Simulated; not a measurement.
# Sc10Pb6, LDA: a self-consistent calculation at fixed positions

Program: an electronic-structure code (development build), plane waves with its own PAW datasets. The cell is a slab in vacuum. It was generated, and needn't be a real material.

## Input

Lengths are in Å, energies in eV and positions fractional. Keys for the starting density, mixing and convergence are left out.

```yaml
crystal:
  lattice:
    - [6.312731, 0.0, 0.0]
    - [-0.067199, 8.662056, 0.0]
    - [0.0, 0.0, 15.946474]
  atoms:
    - { symbol: Sc, position: [0.024196, 0.589752, 0.215235] }
    - { symbol: Sc, position: [0.514397, 0.053807, 0.34978] }
    - { symbol: Sc, position: [0.034466, 0.100889, 0.370437] }
    - { symbol: Sc, position: [0.484437, 0.582066, 0.215542] }
    - { symbol: Pb, position: [0.355212, 0.402503, 0.355082] }
    - { symbol: Pb, position: [0.729774, 0.76998, 0.326243] }
    - { symbol: Pb, position: [0.282509, 0.462587, 0.046535] }
    - { symbol: Pb, position: [0.710004, 0.244811, 0.24119] }
    - { symbol: Pb, position: [0.27267, 0.889988, 0.238892] }
    - { symbol: Pb, position: [0.750908, 0.680822, 0.048756] }
    - { symbol: Sc, position: [0.248139, 0.198153, 0.164499] }
    - { symbol: Sc, position: [0.782889, 0.958435, 0.169732] }
    - { symbol: Sc, position: [0.238305, 0.807023, 0.052093] }
    - { symbol: Sc, position: [0.71385, 0.481027, 0.414899] }
    - { symbol: Sc, position: [0.269874, 0.72254, 0.415685] }
    - { symbol: Sc, position: [0.735041, 0.289993, 0.07263] }
kpoints:
  mp_grid: { grid: [3, 2, 1], shift: [0.0, 0.5, 0.0] }
magnetization:
  spin_polarized: false
scf:
  occupations: { method: methfessel_paxton, width: 0.1362 }
  lower_state_search: "off"
hamiltonian:
  pseudopotentials: { kind: paw }
  xc: lda
basis:
  ecutwfc: 420
```

## Result

- Free energy: -90499.6445 eV per cell, -5656.2278 eV per atom (its zero depends on the PAW datasets)
- Energy extrapolated to zero smearing: -90499.6344 eV per cell
- Valence electrons: 194
- k-points at the start of the run: 3
- Spin: not polarised

Electrons near each atom are the smooth valence density's integral over a sphere (radii in Å: Sc 1.40, Pb 1.40). The spheres may overlap, only waves up to 11 Å⁻¹ are summed, and the values aren't ionic charges.

| Atom | Electrons |
|---|---|
| Sc 1 | 9.43 |
| Sc 2 | 9.66 |
| Sc 3 | 9.34 |
| Sc 4 | 9.58 |
| Pb 5 | 12.31 |
| Pb 6 | 12.30 |
| Pb 7 | 12.12 |
| Pb 8 | 12.35 |
| Pb 9 | 12.31 |
| Pb 10 | 12.07 |
| Sc 11 | 9.38 |
| Sc 12 | 9.46 |
| Sc 13 | 9.33 |
| Sc 14 | 9.52 |
| Sc 15 | 9.33 |
| Sc 16 | 9.39 |

Long-wave Fourier components of the smooth valence density, as its integral over the cell times exp(-iG·r), in electrons:

| h k l | d, Å | Re | Im |
|---|---|---|---|
| 0 0 1 | 15.947 | 16.2 | -133 |
| 0 1 0 | 8.662 | -13.9 | 11.9 |
| 0 0 2 | 7.973 | -23.2 | 2.52 |
| 0 1 1 | 7.612 | -4.32 | 3.79 |
| 0 1 -1 | 7.612 | -11.8 | 4.33 |
| 1 0 0 | 6.312 | -17.7 | -1.50 |
| 1 0 1 | 5.869 | 6.53 | 13.3 |
| 1 0 -1 | 5.869 | 4.56 | -13.2 |
| 0 1 2 | 5.866 | -21.0 | 8.67 |
| 0 1 -2 | 5.866 | -19.4 | 4.16 |
| 0 0 3 | 5.316 | 25.3 | -26.7 |
| 1 -1 0 | 5.120 | 4.86 | -3.03 |
| 1 1 0 | 5.083 | 14.1 | 4.93 |
| 1 0 2 | 4.949 | 5.55 | -14.0 |

This state isn't known to be the ground state.
